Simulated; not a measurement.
# MoC3O3, a composed functional: a self-consistent calculation at fixed positions

Program: an electronic-structure code (development build), plane waves with its own PAW datasets. The system is an isolated atom, molecule or cluster in a periodic box.

## Input

Lengths are in Å, energies in eV and positions fractional. Keys for the starting density, mixing and convergence are left out.

```yaml
crystal:
  lattice:
    - [16.873343, 0.0, 0.0]
    - [0.0, 16.873343, 0.0]
    - [0.0, 0.0, 16.873343]
  atoms:
    - { symbol: Mo, position: [0.5, 0.5, 0.5] }
    - { symbol: C, position: [0.62998169, 0.5, 0.5] }
    - { symbol: O, position: [0.69813653, 0.5, 0.5] }
    - { symbol: C, position: [0.435009155, 0.612567445, 0.5] }
    - { symbol: O, position: [0.400931735, 0.671591268, 0.5] }
    - { symbol: C, position: [0.435009155, 0.387432555, 0.5] }
    - { symbol: O, position: [0.400931735, 0.328408732, 0.5] }
kpoints:
  mp_grid: { grid: [1, 1, 1], shift: [0.0, 0.0, 0.0] }
magnetization:
  spin_polarized: false
scf:
  occupations: { method: methfessel_paxton, width: 0.1222 }
  lower_state_search: "off"
hamiltonian:
  pseudopotentials: { kind: paw }
  xc: { exchange: r2scan, correlation: pbe }
basis:
  ecutwfc: 500
```

## Result

- Free energy: -7418.0942 eV per cell, -1059.7277 eV per atom (its zero depends on the PAW datasets)
- Energy extrapolated to zero smearing: -7418.0770 eV per cell
- Valence electrons: 44
- k-points at the start of the run: 1
- Spin: not polarised

Electrons near each atom are the smooth valence density's integral over a sphere (radii in Å: Mo 1.40, C 1.06, O 0.95). The spheres may overlap, only waves up to 11 Å⁻¹ are summed, and the values aren't ionic charges.

| Atom | Electrons |
|---|---|
| Mo 1 | 12.46 |
| C 2 | 4.79 |
| O 3 | 6.01 |
| C 4 | 4.79 |
| O 5 | 6.01 |
| C 6 | 4.79 |
| O 7 | 6.01 |

Long-wave Fourier components of the smooth valence density, as its integral over the cell times exp(-iG·r), in electrons:

| h k l | d, Å | Re | Im |
|---|---|---|---|
| 0 0 1 | 16.873 | -43.3 | 0.00 |
| 0 1 0 | 16.873 | -35.0 | 0.00 |
| 1 0 0 | 16.873 | -35.0 | -1.58 |
| 0 1 1 | 11.931 | 34.4 | 0.00 |
| 0 1 -1 | 11.931 | 34.4 | 0.00 |
| 1 0 1 | 11.931 | 34.4 | 1.56 |
| 1 0 -1 | 11.931 | 34.4 | 1.56 |
| 1 1 0 | 11.931 | 27.6 | -2.85 |
| 1 -1 0 | 11.931 | 27.6 | -2.85 |
| 1 1 1 | 9.742 | -27.1 | 2.81 |
| 1 1 -1 | 9.742 | -27.1 | 2.81 |
| 1 -1 1 | 9.742 | -27.1 | 2.81 |
| 1 -1 -1 | 9.742 | -27.1 | 2.81 |
| 0 0 2 | 8.437 | 41.3 | 0.00 |

This state isn't known to be the ground state.
